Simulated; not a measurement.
# F6ReNb, r2SCAN: a self-consistent calculation at fixed positions

Program: an electronic-structure code (development build), plane waves with its own PAW datasets. The cell is a known structure type with other elements put in, at an estimated volume. It was generated, and needn't be a real material.

## Input

Lengths are in Å, energies in eV and positions fractional. Keys for the starting density, mixing and convergence are left out.

```yaml
crystal:
  lattice:
    - [5.410318, 0.0, 0.0]
    - [-2.705159, 4.685478, 0.0]
    - [-2.705159, 1.561826, 4.682204]
  atoms:
    - { symbol: F, position: [0.3454, 0.2543, 0.2598] }
    - { symbol: F, position: [0.7457, 0.8313, 0.2598] }
    - { symbol: F, position: [0.1687, 0.6546, 0.2598] }
    - { symbol: F, position: [0.6546, 0.7457, 0.7402] }
    - { symbol: F, position: [0.2543, 0.1687, 0.7402] }
    - { symbol: F, position: [0.8313, 0.3454, 0.7402] }
    - { symbol: Re, position: [0.0, 0.0, 0.0] }
    - { symbol: Nb, position: [0.5, 0.5, 0.5] }
kpoints:
  mp_grid: { grid: [4, 4, 4], shift: [0.0, 0.0, 0.0] }
magnetization:
  spin_polarized: false
scf:
  occupations: { method: fermi_dirac }
  lower_state_search: "off"
hamiltonian:
  pseudopotentials: { kind: paw }
  xc: r2scan
basis:
  ecutwfc: 500
```

## Result

- Free energy: -20303.3616 eV per cell, -2537.9202 eV per atom (its zero depends on the PAW datasets)
- Energy extrapolated to zero smearing: -20303.2908 eV per cell
- Valence electrons: 70
- k-points at the start of the run: 14
- Spin: not polarised

Electrons near each atom are the smooth valence density's integral over a sphere (radii in Å: F 0.96, Re 1.40, Nb 1.40). The spheres may overlap, only waves up to 11 Å⁻¹ are summed, and the values aren't ionic charges.

| Atom | Electrons |
|---|---|
| F 1 | 6.80 |
| F 2 | 6.80 |
| F 3 | 6.80 |
| F 4 | 6.80 |
| F 5 | 6.80 |
| F 6 | 6.80 |
| Re 7 | 13.76 |
| Nb 8 | 12.05 |

Long-wave Fourier components of the smooth valence density, as its integral over the cell times exp(-iG·r), in electrons:

| h k l | d, Å | Re | Im |
|---|---|---|---|
| 0 0 1 | 4.682 | -0.33 | 0.00 |
| 0 1 0 | 4.445 | 0.69 | 0.00 |
| 1 0 0 | 4.445 | 0.69 | 0.00 |
| 1 -1 -1 | 4.445 | 0.69 | 0.00 |
| 0 1 1 | 3.898 | 27.1 | 0.00 |
| 1 0 -1 | 3.898 | 27.1 | 0.00 |
| 1 -1 0 | 3.898 | 27.1 | 0.00 |
| 0 1 -1 | 2.810 | 6.65 | 0.00 |
| 1 0 1 | 2.810 | 6.65 | 0.00 |
| 1 -1 -2 | 2.810 | 6.65 | 0.00 |
| 1 1 0 | 2.705 | 0.46 | 0.00 |
| 1 -2 -1 | 2.705 | 0.46 | 0.00 |
| 2 -1 -1 | 2.705 | 0.46 | 0.00 |
| 0 1 2 | 2.409 | 1.40 | 0.00 |

This state isn't known to be the ground state.
